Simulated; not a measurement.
# Os2Nb5Be, PBE: a self-consistent calculation at fixed positions

Program: an electronic-structure code (development build), plane waves with its own PAW datasets. The cell is a crystal's, with a point defect. It was generated, and needn't be a real material.

## Input

Lengths are in Å, energies in eV and positions fractional. Keys for the starting density, mixing and convergence are left out.

```yaml
crystal:
  lattice:
    - [5.12766, -0.096225, 0.045245]
    - [-0.096225, 5.176383, -0.06341]
    - [0.045245, -0.06341, 4.907806]
  atoms:
    - { symbol: Os, position: [0.007807, 0.976012, 0.998604] }
    - { symbol: Os, position: [0.495443, 0.499343, 0.491493] }
    - { symbol: Nb, position: [0.250401, 0.00887, 0.518254] }
    - { symbol: Nb, position: [0.502207, 0.745193, 0.999402] }
    - { symbol: Nb, position: [0.751899, 0.015344, 0.490072] }
    - { symbol: Nb, position: [0.501054, 0.244581, 0.977468] }
    - { symbol: Nb, position: [0.008522, 0.503441, 0.735251] }
    - { symbol: Be, position: [0.003138, 0.501759, 0.266571] }
kpoints:
  mp_grid: { grid: [4, 4, 4], shift: [0.0, 0.5, 0.0] }
magnetization:
  spin_polarized: false
scf:
  occupations: { method: fermi_dirac }
  lower_state_search: "off"
hamiltonian:
  pseudopotentials: { kind: paw }
  xc: pbe
basis:
  ecutwfc: 420
```

## Result

- Free energy: -45623.4267 eV per cell, -5702.9283 eV per atom (its zero depends on the PAW datasets)
- Energy extrapolated to zero smearing: -45623.3120 eV per cell
- Valence electrons: 99
- k-points at the start of the run: 32
- Spin: not polarised

Electrons near each atom are the smooth valence density's integral over a sphere (radii in Å: Os 1.40, Nb 1.40, Be 1.31). The spheres may overlap, only waves up to 11 Å⁻¹ are summed, and the values aren't ionic charges.

| Atom | Electrons |
|---|---|
| Os 1 | 14.95 |
| Os 2 | 14.95 |
| Nb 3 | 11.68 |
| Nb 4 | 11.62 |
| Nb 5 | 11.63 |
| Nb 6 | 11.62 |
| Nb 7 | 11.44 |
| Be 8 | 1.88 |

Long-wave Fourier components of the smooth valence density, as its integral over the cell times exp(-iG·r), in electrons:

| h k l | d, Å | Re | Im |
|---|---|---|---|
| 0 1 0 | 5.173 | 8.75 | 0.59 |
| 1 0 0 | 5.124 | -8.82 | -1.38 |
| 0 0 1 | 4.906 | -1.08 | 10.1 |
| 1 -1 0 | 3.710 | 12.1 | -1.66 |
| 0 1 -1 | 3.604 | 5.07 | 9.06 |
| 1 0 1 | 3.575 | 6.05 | 6.59 |
| 1 1 0 | 3.575 | 12.6 | 2.05 |
| 0 1 1 | 3.517 | 6.81 | -3.03 |
| 1 0 -1 | 3.514 | 2.37 | -6.59 |
| 1 -1 1 | 3.003 | 2.75 | -8.52 |
| 1 -1 -1 | 2.917 | -1.15 | 4.36 |
| 1 1 -1 | 2.896 | 0.46 | 6.88 |
| 1 1 1 | 2.882 | 0.04 | -5.88 |
| 0 2 0 | 2.586 | 21.0 | -0.37 |

This state isn't known to be the ground state.
